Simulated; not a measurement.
# C4K2Co2, PBEsol with spin-orbit coupling: a self-consistent calculation at fixed positions

Program: an electronic-structure code (development build), plane waves with its own PAW datasets. The cell is a known structure type with other elements put in, then strained and with its atoms displaced. It was generated, and needn't be a real material.

## Input

Lengths are in Å, energies in eV and positions fractional. Keys for the starting density, mixing and convergence are left out.

```yaml
crystal:
  lattice:
    - [4.87053, -0.010186, 0.043891]
    - [-0.010186, 4.889424, 0.049805]
    - [0.06801, 0.077174, 7.831119]
  atoms:
    - { symbol: C, position: [0.112172, 0.485859, 0.510966] }
    - { symbol: C, position: [0.486228, 0.127014, 0.990212] }
    - { symbol: C, position: [0.863585, 0.500196, 0.501002] }
    - { symbol: C, position: [0.484412, 0.886861, 0.994309] }
    - { symbol: K, position: [0.998045, 0.981018, 0.258779] }
    - { symbol: K, position: [0.998881, 0.007069, 0.747109] }
    - { symbol: Co, position: [0.495108, 0.507723, 0.009005], spin: 3, spin_axis: [0.00868, 0.00985, 0.99991] }
    - { symbol: Co, position: [0.524623, 0.493596, 0.504941], spin: -3, spin_axis: [0.00868, 0.00985, 0.99991] }
kpoints:
  mp_grid: { grid: [4, 4, 3], shift: [0.5, 0.5, 0.5] }
magnetization:
  noncollinear: true
  spin_orbit: true
scf:
  occupations: { method: fermi_dirac, width: 0.117 }
hamiltonian:
  pseudopotentials: { kind: paw_fr }
  xc: pbesol
basis:
  ecutwfc: 420
```

## Result

- Free energy: -14198.3959 eV per cell, -1774.7995 eV per atom (its zero depends on the PAW datasets)
- Energy extrapolated to zero smearing: -14198.2873 eV per cell
- Valence electrons: 68
- k-points at the start of the run: 48
- Spin: spinor wavefunctions
- Total spin moment of the cell: about (-4.0, -0.5, 0.2) μB

Electrons near each atom are the smooth valence density's integral over a sphere (radii in Å: C 1.06, K 1.40, Co 1.39). The spheres may overlap, only waves up to 11 Å⁻¹ are summed, and the values aren't ionic charges. The spin moments are the program's own, under a smooth weight round each atom that overlaps its neighbours', so an atom can show some of a neighbour's spin and they needn't add up to the total.

| Atom | Electrons | Spin moment (x, y, z), μB |
|---|---|---|
| C 1 | 4.30 | -0.14, -0.02, 0.01 |
| C 2 | 4.51 | -0.15, -0.02, 0.01 |
| C 3 | 4.68 | -0.24, -0.03, 0.01 |
| C 4 | 4.53 | -0.15, -0.02, 0.01 |
| K 5 | 7.77 | 0.00, 0.00, 0.00 |
| K 6 | 7.78 | 0.00, 0.00, 0.00 |
| Co 7 | 16.70 | -1.83, -0.22, 0.09 |
| Co 8 | 16.94 | -1.72, -0.20, 0.08 |

Long-wave Fourier components of the smooth valence density, as its integral over the cell times exp(-iG·r), in electrons:

| h k l | d, Å | Re | Im |
|---|---|---|---|
| 0 0 1 | 7.829 | -0.61 | 0.26 |
| 0 1 0 | 4.889 | -18.0 | 0.13 |
| 1 0 0 | 4.870 | -17.9 | 1.73 |
| 0 1 1 | 4.185 | 11.5 | 1.70 |
| 1 0 1 | 4.168 | -11.1 | -3.33 |
| 0 1 -1 | 4.110 | 9.02 | 0.91 |
| 1 0 -1 | 4.103 | -11.2 | -3.83 |
| 0 0 2 | 3.914 | 27.4 | -1.84 |
| 1 -1 0 | 3.458 | 30.1 | -2.51 |
| 1 1 0 | 3.442 | 29.9 | -1.93 |
| 1 1 1 | 3.183 | 0.53 | 0.92 |
| 1 -1 -1 | 3.165 | 0.28 | 3.78 |
| 1 -1 1 | 3.161 | -1.22 | 2.59 |
| 1 1 -1 | 3.121 | -1.05 | 2.09 |

This state isn't known to be the ground state.
